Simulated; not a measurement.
# As2I6, BLYP: a self-consistent calculation at fixed positions

Program: an electronic-structure code (development build), plane waves with its own PAW datasets. The cell is strained, with displaced atoms. It was generated, and needn't be a real material.

## Input

Lengths are in Å, energies in eV and positions fractional. Keys for the starting density, mixing and convergence are left out.

```yaml
crystal:
  lattice:
    - [3.169367, -2.524563, -5.93115]
    - [-0.035466, 3.911521, -5.883266]
    - [4.937213, 6.294959, 0.002207]
  atoms:
    - { symbol: As, position: [0.206008, 0.607436, 0.599191] }
    - { symbol: As, position: [0.797776, 0.39745, 0.401639] }
    - { symbol: I, position: [0.418847, 0.832593, 0.235292] }
    - { symbol: I, position: [0.747781, 0.194387, 0.231159] }
    - { symbol: I, position: [0.079418, 0.500765, 0.24617] }
    - { symbol: I, position: [0.565429, 0.175778, 0.754391] }
    - { symbol: I, position: [0.265231, 0.812248, 0.74904] }
    - { symbol: I, position: [0.940839, 0.483987, 0.763919] }
kpoints:
  mp_grid: { grid: [3, 4, 3], shift: [0.5, 0.5, 0.0] }
magnetization:
  spin_polarized: false
scf:
  occupations: { method: fermi_dirac }
  lower_state_search: "off"
hamiltonian:
  pseudopotentials: { kind: paw }
  xc: blyp
basis:
  ecutwfc: 420
```

## Result

- Free energy: -54918.2505 eV per cell, -6864.7813 eV per atom (its zero depends on the PAW datasets)
- Energy extrapolated to zero smearing: -54918.2505 eV per cell
- Valence electrons: 132
- k-points at the start of the run: 18
- Spin: not polarised

Electrons near each atom are the smooth valence density's integral over a sphere (radii in Å: As 1.40, I 1.40). The spheres may overlap, only waves up to 11 Å⁻¹ are summed, and the values aren't ionic charges.

| Atom | Electrons |
|---|---|
| As 1 | 14.01 |
| As 2 | 13.88 |
| I 3 | 15.09 |
| I 4 | 15.12 |
| I 5 | 15.09 |
| I 6 | 15.11 |
| I 7 | 15.16 |
| I 8 | 15.10 |

Long-wave Fourier components of the smooth valence density, as its integral over the cell times exp(-iG·r), in electrons:

| h k l | d, Å | Re | Im |
|---|---|---|---|
| 0 0 1 | 6.934 | -16.9 | 0.14 |
| 1 0 0 | 6.016 | 6.20 | -3.01 |
| 1 1 0 | 5.902 | 9.27 | -1.50 |
| 0 1 1 | 5.876 | 7.38 | -1.09 |
| 0 1 0 | 5.335 | -24.8 | -1.59 |
| 1 0 -1 | 5.329 | -23.8 | 2.84 |
| 1 1 1 | 5.287 | -24.6 | -1.49 |
| 1 0 1 | 4.027 | 10.7 | 0.30 |
| 1 1 -1 | 3.976 | 8.64 | 0.51 |
| 0 1 2 | 3.941 | 11.7 | -2.01 |
| 1 -1 -1 | 3.594 | -10.7 | 0.95 |
| 2 1 0 | 3.591 | -12.2 | 0.66 |
| 1 2 1 | 3.532 | -14.3 | -0.95 |
| 0 1 -1 | 3.473 | 21.2 | -1.10 |

This state isn't known to be the ground state.
